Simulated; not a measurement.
# CoHf, r2SCAN: a self-consistent calculation at fixed positions

Program: an electronic-structure code (development build), plane waves with its own PAW datasets. The cell is a known structure type with other elements put in, at an estimated volume. It was generated, and needn't be a real material.

## Input

Lengths are in Å, energies in eV and positions fractional. Keys for the starting density, mixing and convergence are left out.

```yaml
crystal:
  lattice:
    - [3.146796, 0.0, 0.0]
    - [0.0, 3.146796, 0.0]
    - [0.0, 0.0, 3.146796]
  atoms:
    - { symbol: Co, position: [0.5, 0.5, 0.5] }
    - { symbol: Hf, position: [0.0, 0.0, 0.0] }
kpoints:
  mp_grid: { grid: [6, 6, 6], shift: [0.5, 0.5, 0.5] }
magnetization:
  spin_polarized: false
scf:
  occupations: { method: fermi_dirac }
  lower_state_search: "off"
hamiltonian:
  pseudopotentials: { kind: paw }
  xc: r2scan
basis:
  ecutwfc: 500
```

## Result

- Free energy: -20865.0752 eV per cell, -10432.5376 eV per atom (its zero depends on the PAW datasets)
- Energy extrapolated to zero smearing: -20865.0205 eV per cell
- Valence electrons: 43
- k-points at the start of the run: 10
- Spin: not polarised

Electrons near each atom are the smooth valence density's integral over a sphere (radii in Å: Co 1.39, Hf 1.40). The spheres may overlap, only waves up to 11 Å⁻¹ are summed, and the values aren't ionic charges.

| Atom | Electrons |
|---|---|
| Co 1 | 16.97 |
| Hf 2 | 24.10 |

Long-wave Fourier components of the smooth valence density, as its integral over the cell times exp(-iG·r), in electrons:

| h k l | d, Å | Re | Im |
|---|---|---|---|
| 0 0 1 | 3.147 | 4.95 | 0.00 |
| 0 1 0 | 3.147 | 4.95 | 0.00 |
| 1 0 0 | 3.147 | 4.95 | 0.00 |
| 0 1 1 | 2.225 | 24.0 | 0.00 |
| 0 1 -1 | 2.225 | 24.0 | 0.00 |
| 1 0 1 | 2.225 | 24.0 | 0.00 |
| 1 0 -1 | 2.225 | 24.0 | 0.00 |
| 1 1 0 | 2.225 | 24.0 | 0.00 |
| 1 -1 0 | 2.225 | 24.0 | 0.00 |
| 1 1 1 | 1.817 | 2.11 | 0.00 |
| 1 1 -1 | 1.817 | 2.11 | 0.00 |
| 1 -1 1 | 1.817 | 2.11 | 0.00 |
| 1 -1 -1 | 1.817 | 2.11 | 0.00 |
| 0 0 2 | 1.573 | 16.1 | 0.00 |

This state isn't known to be the ground state.
